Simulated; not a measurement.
# Se3Rh, B3LYP: a self-consistent calculation at fixed positions

Program: an electronic-structure code (development build), plane waves with its own PAW datasets. The cell is a known structure type with other elements put in, at an estimated volume. It was generated, and needn't be a real material.

## Input

Lengths are in Å, energies in eV and positions fractional. Keys for the starting density, mixing and convergence are left out.

```yaml
crystal:
  lattice:
    - [4.578161, 0.0, 0.0]
    - [0.0, 4.578161, 0.0]
    - [0.0, 0.0, 4.578161]
  atoms:
    - { symbol: Se, position: [0.0, 0.5, 0.5], spin: 0.0 }
    - { symbol: Se, position: [0.5, 0.0, 0.5], spin: 0.0 }
    - { symbol: Se, position: [0.5, 0.5, 0.0], spin: 0.0 }
    - { symbol: Rh, position: [0.0, 0.0, 0.0], spin: 1.0 }
kpoints:
  mp_grid: { grid: [4, 4, 4], shift: [0, 0, 0] }
magnetization:
  spin_polarized: true
scf:
  occupations: { method: gaussian, width: 0.2419 }
hamiltonian:
  pseudopotentials: { kind: paw }
  xc: b3lyp
basis:
  ecutwfc: 420
```

## Result

- Free energy: -22847.6419 eV per cell, -5711.9105 eV per atom (its zero depends on the PAW datasets)
- Energy extrapolated to zero smearing: -22847.6233 eV per cell
- Valence electrons: 65
- k-points at the start of the run: 10
- Spin: collinear
- Total spin moment of the cell: about 1.3 μB

Electrons near each atom are the smooth valence density's integral over a sphere (radii in Å: Se 1.40, Rh 1.40). The spheres may overlap, only waves up to 11 Å⁻¹ are summed, and the values aren't ionic charges. The spin moments are the program's own, from other spheres that don't overlap.

| Atom | Electrons | Spin moment, μB |
|---|---|---|
| Se 1 | 14.61 | -0.10 |
| Se 2 | 14.61 | -0.10 |
| Se 3 | 14.61 | -0.10 |
| Rh 4 | 15.64 | 1.64 |

Long-wave Fourier components of the smooth valence density, as its integral over the cell times exp(-iG·r), in electrons:

| h k l | d, Å | Re | Im |
|---|---|---|---|
| 0 0 1 | 4.578 | 0.42 | 0.00 |
| 0 1 0 | 4.578 | 0.42 | 0.00 |
| 1 0 0 | 4.578 | 0.42 | 0.00 |
| 0 1 1 | 3.237 | -0.05 | 0.00 |
| 0 1 -1 | 3.237 | -0.02 | 0.00 |
| 1 0 1 | 3.237 | -0.05 | 0.00 |
| 1 0 -1 | 3.237 | -0.02 | 0.00 |
| 1 1 0 | 3.237 | -0.05 | 0.00 |
| 1 -1 0 | 3.237 | -0.02 | 0.00 |
| 1 1 1 | 2.643 | 39.2 | 0.00 |
| 1 1 -1 | 2.643 | 39.2 | 0.00 |
| 1 -1 1 | 2.643 | 39.2 | 0.00 |
| 1 -1 -1 | 2.643 | 39.2 | 0.00 |
| 0 0 2 | 2.289 | 34.6 | 0.00 |

This state isn't known to be the ground state.
